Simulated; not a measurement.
# PbH, r2SCAN: a self-consistent calculation at fixed positions

Program: an electronic-structure code (development build), plane waves with its own PAW datasets. The system is an isolated atom, molecule or cluster in a periodic box.

## Input

Lengths are in Å, energies in eV and positions fractional. Keys for the starting density, mixing and convergence are left out.

```yaml
crystal:
  lattice:
    - [12.763939, 0.0, 0.0]
    - [0.0, 12.763939, 0.0]
    - [0.0, 0.0, 12.763939]
  atoms:
    - { symbol: Pb, position: [0.5, 0.5, 0.426523441], spin: 1.0 }
    - { symbol: H, position: [0.5, 0.5, 0.573476559] }
kpoints:
  mp_grid: { grid: [1, 1, 1], shift: [0.0, 0.0, 0.0] }
magnetization:
  spin_polarized: true
scf:
  occupations: { method: fermi_dirac, width: 0.0815 }
hamiltonian:
  pseudopotentials: { kind: paw }
  xc: r2scan
basis:
  ecutwfc: 500
```

## Result

- Free energy: -11934.1445 eV per cell, -5967.0722 eV per atom (its zero depends on the PAW datasets)
- Energy extrapolated to zero smearing: -11934.1337 eV per cell
- Valence electrons: 15
- k-points at the start of the run: 1 (the crystal's symmetry wasn't imposed)
- Spin: collinear
- Total spin moment of the cell: about 1.0 μB

Electrons near each atom are the smooth valence density's integral over a sphere (radii in Å: Pb 1.40, H 0.66). The spheres may overlap, only waves up to 11 Å⁻¹ are summed, and the values aren't ionic charges. The spin moments are the program's own, from other spheres that don't overlap.

| Atom | Electrons | Spin moment, μB |
|---|---|---|
| Pb 1 | 11.93 | 0.03 |
| H 2 | 0.63 | -0.02 |

Long-wave Fourier components of the smooth valence density, as its integral over the cell times exp(-iG·r), in electrons:

| h k l | d, Å | Re | Im |
|---|---|---|---|
| 0 0 1 | 12.764 | -12.8 | -5.42 |
| 0 1 0 | 12.764 | -14.4 | 0.00 |
| 1 0 0 | 12.764 | -14.4 | 0.00 |
| 0 1 1 | 9.025 | 12.4 | 5.21 |
| 0 1 -1 | 9.025 | 12.4 | -5.21 |
| 1 0 1 | 9.025 | 12.4 | 5.21 |
| 1 0 -1 | 9.025 | 12.4 | -5.21 |
| 1 1 0 | 9.025 | 13.7 | 0.00 |
| 1 -1 0 | 9.025 | 14.0 | 0.00 |
| 1 1 1 | 7.369 | -11.8 | -4.95 |
| 1 1 -1 | 7.369 | -11.8 | 4.95 |
| 1 -1 1 | 7.369 | -12.0 | -5.06 |
| 1 -1 -1 | 7.369 | -12.0 | 5.06 |
| 0 0 2 | 6.382 | 7.59 | 8.55 |

This state isn't known to be the ground state.
